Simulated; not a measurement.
# Ga2H2Si2Ca2, PBE: a self-consistent calculation at fixed positions

Program: an electronic-structure code (development build), plane waves with its own PAW datasets. The cell is a crystal's, with a point defect. It was generated, and needn't be a real material.

## Input

Lengths are in Å, energies in eV and positions fractional. Keys for the starting density, mixing and convergence are left out.

```yaml
crystal:
  lattice:
    - [4.20749, 0.001723, -4.863189]
    - [-2.106792, 3.639202, -0.003899]
    - [4.186888, -0.020653, 4.845493]
  atoms:
    - { symbol: Ga, position: [0.367401, 0.314697, 0.298502] }
    - { symbol: H, position: [0.872622, 0.329821, 0.789469] }
    - { symbol: Si, position: [0.448907, 0.670269, 0.879558] }
    - { symbol: Si, position: [0.941731, 0.652942, 0.376871] }
    - { symbol: Ga, position: [0.056303, 0.340382, 0.617303] }
    - { symbol: H, position: [0.556535, 0.322549, 0.109214] }
    - { symbol: Ca, position: [0.01017, 0.001939, 0.006636] }
    - { symbol: Ca, position: [0.505361, 0.004246, 0.497361] }
kpoints:
  mp_grid: { grid: [3, 5, 3], shift: [0.0, 0.0, 0.5] }
magnetization:
  spin_polarized: false
scf:
  occupations: { method: fermi_dirac }
  lower_state_search: "off"
hamiltonian:
  pseudopotentials: { kind: paw }
  xc: pbe
basis:
  ecutwfc: 420
```

## Result

- Free energy: -12500.3392 eV per cell, -1562.5424 eV per atom (its zero depends on the PAW datasets)
- Energy extrapolated to zero smearing: -12500.3081 eV per cell
- Valence electrons: 56
- k-points at the start of the run: 23
- Spin: not polarised

Electrons near each atom are the smooth valence density's integral over a sphere (radii in Å: Ga 1.40, H 0.66, Si 1.40, Ca 1.40). The spheres may overlap, only waves up to 11 Å⁻¹ are summed, and the values aren't ionic charges.

| Atom | Electrons |
|---|---|
| Ga 1 | 12.27 |
| H 2 | 0.66 |
| Si 3 | 2.95 |
| Si 4 | 3.08 |
| Ga 5 | 12.23 |
| H 6 | 0.54 |
| Ca 7 | 8.54 |
| Ca 8 | 8.68 |

Long-wave Fourier components of the smooth valence density, as its integral over the cell times exp(-iG·r), in electrons:

| h k l | d, Å | Re | Im |
|---|---|---|---|
| 1 0 0 | 5.828 | 2.80 | -11.8 |
| 0 0 1 | 5.795 | -11.1 | -3.51 |
| 1 0 -1 | 4.854 | 10.5 | -7.99 |
| 0 1 -1 | 3.861 | 8.03 | 8.93 |
| 1 -1 0 | 3.856 | 6.68 | 5.82 |
| 1 -1 1 | 3.642 | -0.69 | -15.7 |
| 0 1 0 | 3.634 | 1.02 | -16.3 |
| 1 0 1 | 3.628 | 0.88 | 15.0 |
| 2 0 -1 | 2.962 | -16.2 | -3.69 |
| 1 0 -2 | 2.949 | 4.51 | 16.4 |
| 1 1 -1 | 2.916 | 5.63 | 0.60 |
| 2 -1 0 | 2.915 | 4.07 | 2.08 |
| 2 0 0 | 2.914 | 18.6 | 3.43 |
| 0 1 -2 | 2.911 | 18.1 | 4.60 |

This state isn't known to be the ground state.
